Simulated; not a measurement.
# NiS, PBE +U: a self-consistent calculation at fixed positions

Program: an electronic-structure code (development build), plane waves with its own PAW datasets. The cell is a known structure type with other elements put in, at an estimated volume. It was generated, and needn't be a real material.

## Input

Lengths are in Å, energies in eV and positions fractional. Keys for the starting density, mixing and convergence are left out.

```yaml
crystal:
  lattice:
    - [0.0, 2.45744466, 2.45744466]
    - [2.45744466, 0.0, 2.45744466]
    - [2.45744466, 2.45744466, 0.0]
  atoms:
    - { symbol: Ni, position: [0.0, 0.0, 0.0], spin: -0.06 }
    - { symbol: S, position: [0.5, 0.5, 0.5] }
kpoints:
  mp_grid: { grid: [6, 6, 6], shift: [0.0, 0.0, 0.0] }
magnetization:
  spin_polarized: true
scf:
  occupations: { method: fermi_dirac, width: 0.0722 }
hamiltonian:
  pseudopotentials: { kind: paw }
  xc: pbe
  hubbard:
    projectors: all-electron-ortho-atomic
    sites: [{ species: Ni, l: d, u_eff: 5.29 }]
basis:
  ecutwfc: 420
```

## Result

- Free energy: -6740.2960 eV per cell, -3370.1480 eV per atom (its zero depends on the PAW datasets)
- Valence electrons: 24
- Spin: collinear
- Total spin moment of the cell: about -1.9 μB

Electrons near each atom are the smooth valence density's integral over a sphere (radii in Å: Ni 1.38, S 1.32). The spheres may overlap, only waves up to 11 Å⁻¹ are summed, and the values aren't ionic charges. The spin moments are the program's own, from other spheres that don't overlap.

| Atom | Electrons | Spin moment, μB |
|---|---|---|
| Ni 1 | 17.27 | -1.54 |
| S 2 | 5.52 | -0.21 |

Eigenvalues of the Hubbard occupation matrices (spin up; spin down):

- Ni 1 3d: 0.25 0.25 0.99 0.99 0.99; 0.99 0.99 1.00 1.00 1.00

Long-wave Fourier components of the smooth valence density, as the integral over the cell of the density times exp(-iG·r), in electrons:

| h k l | d, Å | Re | Im |
|---|---|---|---|
| 0 0 1 | 2.838 | 10.7 | 0.00 |
| 0 1 0 | 2.838 | 10.7 | 0.00 |
| 1 0 0 | 2.838 | 10.7 | 0.00 |
| 1 1 1 | 2.838 | 10.7 | 0.00 |
| 0 1 1 | 2.457 | 13.8 | 0.00 |
| 1 0 1 | 2.457 | 13.8 | 0.00 |
| 1 1 0 | 2.457 | 13.8 | 0.00 |
| 0 1 -1 | 1.738 | 9.56 | 0.00 |
| 1 0 -1 | 1.738 | 9.56 | 0.00 |
| 1 1 2 | 1.738 | 9.56 | 0.00 |
| 1 2 1 | 1.738 | 9.56 | 0.00 |
| 1 -1 0 | 1.738 | 9.56 | 0.00 |
| 2 1 1 | 1.738 | 9.56 | 0.00 |
| 0 1 2 | 1.482 | 7.79 | 0.00 |

This state isn't known to be the ground state.
